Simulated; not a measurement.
# Dy2Cl4, PBE +U: a self-consistent calculation at fixed positions

Program: an electronic-structure code (development build), plane waves with its own PAW datasets. The cell is a known structure type with other elements put in, at an estimated volume. It was generated, and needn't be a real material.

## Input

Lengths are in Å, energies in eV and positions fractional. Keys for the starting density, mixing and convergence are left out.

```yaml
crystal:
  lattice:
    - [3.38987568, 3.38987568, 0.0]
    - [-3.38987568, 3.38987568, 0.0]
    - [0.0, 0.0, 6.77975136]
  atoms:
    - { symbol: Dy, position: [0.0, 0.0, 0.0], spin: 4.0 }
    - { symbol: Dy, position: [0.5, 0.5, 0.5], spin: -4.0 }
    - { symbol: Cl, position: [0.5, 0.0, 0.25] }
    - { symbol: Cl, position: [0.0, 0.5, 0.75] }
    - { symbol: Cl, position: [0.5, 0.0, 0.75] }
    - { symbol: Cl, position: [0.0, 0.5, 0.25] }
kpoints:
  mp_grid: { grid: [4, 4, 3], shift: [0.5, 0.5, 0.0] }
magnetization:
  spin_polarized: true
scf:
  occupations: { method: gaussian, width: 0.0287 }
hamiltonian:
  pseudopotentials: { kind: paw }
  xc: pbe
  hubbard:
    projectors: all-electron-ortho-atomic
    sites: [{ species: Dy, l: f, u_eff: 2.19 }]
basis:
  ecutwfc: 420
```

## Result

- Free energy: -25541.4148 eV per cell, -4256.9025 eV per atom (its zero depends on the PAW datasets)
- Energy extrapolated to zero smearing: -25541.4148 eV per cell
- Valence electrons: 68
- k-points at the start of the run: 24 (the crystal's symmetry wasn't imposed)
- Spin: collinear
- Total spin moment of the cell: about 0.0 μB

Electrons near each atom are the smooth valence density's integral over a sphere (radii in Å: Dy 1.40, Cl 1.28). The spheres may overlap, only waves up to 11 Å⁻¹ are summed, and the values aren't ionic charges. The spin moments are the program's own, from other spheres that don't overlap.

| Atom | Electrons | Spin moment, μB |
|---|---|---|
| Dy 1 | 17.89 | 4.00 |
| Dy 2 | 17.89 | -4.00 |
| Cl 3 | 6.28 | 0.00 |
| Cl 4 | 6.28 | 0.00 |
| Cl 5 | 6.28 | 0.00 |
| Cl 6 | 6.28 | 0.00 |

Long-wave Fourier components of the smooth valence density, as the integral over the cell of the density times exp(-iG·r), in electrons:

| h k l | d, Å | Re | Im |
|---|---|---|---|
| 0 1 1 | 3.914 | 29.8 | 0.00 |
| 0 1 -1 | 3.914 | 29.8 | 0.00 |
| 1 0 1 | 3.914 | 29.8 | 0.00 |
| 1 0 -1 | 3.914 | 29.8 | 0.00 |
| 0 0 2 | 3.390 | 11.0 | 0.00 |
| 1 1 0 | 3.390 | 11.0 | 0.00 |
| 1 -1 0 | 3.390 | 11.0 | 0.00 |
| 0 2 0 | 2.397 | 30.9 | 0.00 |
| 1 1 2 | 2.397 | 30.9 | 0.00 |
| 1 1 -2 | 2.397 | 30.9 | 0.00 |
| 1 -1 2 | 2.397 | 30.9 | 0.00 |
| 1 -1 -2 | 2.397 | 30.9 | 0.00 |
| 2 0 0 | 2.397 | 30.9 | 0.00 |
| 0 1 3 | 2.044 | 18.1 | 0.00 |

This state isn't known to be the ground state. An open f shell has many self-consistent states, and a run often ends in a higher one.
